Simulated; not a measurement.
# H2Sn2Ga2Ca2, a composed functional: a self-consistent calculation at fixed positions

Program: an electronic-structure code (development build), plane waves with its own PAW datasets. The cell is a known structure type with other elements put in, at an estimated volume, with no exact symmetry. It was generated, and needn't be a real material.

## Input

Lengths are in Å, energies in eV and positions fractional. Keys for the starting density, mixing and convergence are left out.

```yaml
crystal:
  lattice:
    - [2.14965808, 3.79629269, -4.89799899]
    - [-2.15154992, 3.75966947, -0.02883145]
    - [2.28154973, 3.79700873, 4.9567569]
  atoms:
    - { symbol: H, position: [0.348829, 0.676281, 0.313871] }
    - { symbol: H, position: [0.853167, 0.675154, 0.817763] }
    - { symbol: Sn, position: [0.447251, 0.32834, 0.896769] }
    - { symbol: Sn, position: [0.948392, 0.336946, 0.393112] }
    - { symbol: Ga, position: [0.025486, 0.659192, 0.639298] }
    - { symbol: Ga, position: [0.53007, 0.662342, 0.153309] }
    - { symbol: Ca, position: [0.001563, 0.996327, 0.000786] }
    - { symbol: Ca, position: [0.502133, 0.999942, 0.510635] }
kpoints:
  mp_grid: { grid: [3, 5, 3], shift: [0.0, 0.0, 0.0] }
magnetization:
  spin_polarized: false
scf:
  occupations: { method: fermi_dirac, width: 0.0485 }
  lower_state_search: "off"
hamiltonian:
  pseudopotentials: { kind: paw }
  xc: { exchange: b88, correlation: lyp }
basis:
  ecutwfc: 420
```

## Result

- Free energy: -23346.7403 eV per cell, -2918.3425 eV per atom (its zero depends on the PAW datasets)
- Energy extrapolated to zero smearing: -23346.7401 eV per cell
- Valence electrons: 76
- k-points at the start of the run: 23
- Spin: not polarised

Electrons near each atom are the smooth valence density's integral over a sphere (radii in Å: H 0.66, Sn 1.40, Ga 1.40, Ca 1.40). The spheres may overlap, only waves up to 11 Å⁻¹ are summed, and the values aren't ionic charges.

| Atom | Electrons |
|---|---|
| H 1 | 0.68 |
| H 2 | 0.67 |
| Sn 3 | 12.45 |
| Sn 4 | 12.48 |
| Ga 5 | 12.26 |
| Ga 6 | 12.28 |
| Ca 7 | 8.40 |
| Ca 8 | 8.41 |

Long-wave Fourier components of the smooth valence density, as its integral over the cell times exp(-iG·r), in electrons:

| h k l | d, Å | Re | Im |
|---|---|---|---|
| 0 0 1 | 6.094 | -0.60 | -0.33 |
| 1 0 0 | 5.959 | 0.10 | 0.27 |
| 1 0 -1 | 4.926 | -20.6 | -7.79 |
| 1 1 0 | 3.985 | -1.07 | 0.13 |
| 0 1 1 | 3.946 | 1.36 | 0.25 |
| 1 0 1 | 3.808 | -7.88 | 2.47 |
| 1 1 1 | 3.778 | -7.00 | -1.85 |
| 0 1 0 | 3.752 | -8.15 | 1.88 |
| 0 0 2 | 3.047 | 9.49 | -1.27 |
| 1 0 -2 | 3.041 | 1.05 | -0.80 |
| 1 1 -1 | 3.019 | 40.9 | 7.78 |
| 2 1 0 | 2.998 | 8.45 | 0.43 |
| 0 1 2 | 2.997 | 39.8 | -8.08 |
| 2 0 -1 | 2.990 | -0.14 | 0.21 |

This state isn't known to be the ground state.
